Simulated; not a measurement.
# Li2Se2O6F2, a composed functional: a self-consistent calculation at fixed positions

Program: an electronic-structure code (development build), plane waves with its own PAW datasets. The cell is a known structure type with other elements put in, then strained and with its atoms displaced. It was generated, and needn't be a real material.

## Input

Lengths are in Å, energies in eV and positions fractional. Keys for the starting density, mixing and convergence are left out.

```yaml
crystal:
  lattice:
    - [4.170588, 3.935585, 0.15408]
    - [4.155827, -3.919042, -0.077826]
    - [-0.044466, -0.15156, -4.935379]
  atoms:
    - { symbol: Li, position: [0.204409, 0.842739, 0.992995] }
    - { symbol: Li, position: [0.795877, 0.209515, 0.003752] }
    - { symbol: Se, position: [0.292453, 0.301922, 0.737146] }
    - { symbol: Se, position: [0.697133, 0.723644, 0.278831] }
    - { symbol: O, position: [0.521428, 0.204872, 0.779365] }
    - { symbol: O, position: [0.781106, 0.474878, 0.219795] }
    - { symbol: O, position: [0.458989, 0.791707, 0.232653] }
    - { symbol: O, position: [0.201739, 0.534841, 0.755535] }
    - { symbol: F, position: [0.268351, 0.274357, 0.411466] }
    - { symbol: F, position: [0.724971, 0.737998, 0.583893] }
    - { symbol: O, position: [0.122527, 0.146711, 0.81516] }
    - { symbol: O, position: [0.875546, 0.873637, 0.178098] }
kpoints:
  mp_grid: { grid: [3, 3, 4], shift: [0.0, 0.5, 0.5] }
magnetization:
  spin_polarized: false
scf:
  occupations: { method: fermi_dirac }
  lower_state_search: "off"
hamiltonian:
  pseudopotentials: { kind: paw }
  xc: { exchange: rpw86, correlation: lda }
total_charge: -1
basis:
  ecutwfc: 420
```

## Result

- Free energy: -16609.0016 eV per cell, -1384.0835 eV per atom (its zero depends on the PAW datasets)
- Energy extrapolated to zero smearing: -16608.9821 eV per cell
- Valence electrons: 89
- k-points at the start of the run: 18
- Spin: not polarised

Electrons near each atom are the smooth valence density's integral over a sphere (radii in Å: Li 1.40, Se 1.40, O 0.95, F 0.96). The spheres may overlap, only waves up to 11 Å⁻¹ are summed, and the values aren't ionic charges.

| Atom | Electrons |
|---|---|
| Li 1 | 3.41 |
| Li 2 | 3.46 |
| Se 3 | 22.33 |
| Se 4 | 21.97 |
| O 5 | 6.37 |
| O 6 | 6.08 |
| O 7 | 6.35 |
| O 8 | 6.32 |
| F 9 | 6.92 |
| F 10 | 7.04 |
| O 11 | 6.34 |
| O 12 | 6.17 |

Long-wave Fourier components of the smooth valence density, as its integral over the cell times exp(-iG·r), in electrons:

| h k l | d, Å | Re | Im |
|---|---|---|---|
| 1 0 0 | 5.718 | -8.65 | -0.82 |
| 0 1 0 | 5.700 | -6.91 | 0.09 |
| 0 0 1 | 4.928 | -2.30 | 0.15 |
| 1 1 0 | 4.163 | -30.8 | 0.50 |
| 1 -1 0 | 3.922 | 34.0 | 3.00 |
| 1 0 -1 | 3.841 | -25.6 | -1.38 |
| 0 1 1 | 3.787 | 36.7 | -3.95 |
| 0 1 -1 | 3.671 | -25.4 | -0.22 |
| 1 0 1 | 3.633 | 35.3 | 0.97 |
| 1 1 -1 | 3.209 | 34.9 | 0.31 |
| 1 -1 -1 | 3.163 | -12.4 | -2.04 |
| 1 1 1 | 3.152 | -4.81 | -1.32 |
| 1 -1 1 | 2.983 | -11.6 | -2.28 |
| 2 0 0 | 2.859 | -29.4 | -1.35 |

This state isn't known to be the ground state.
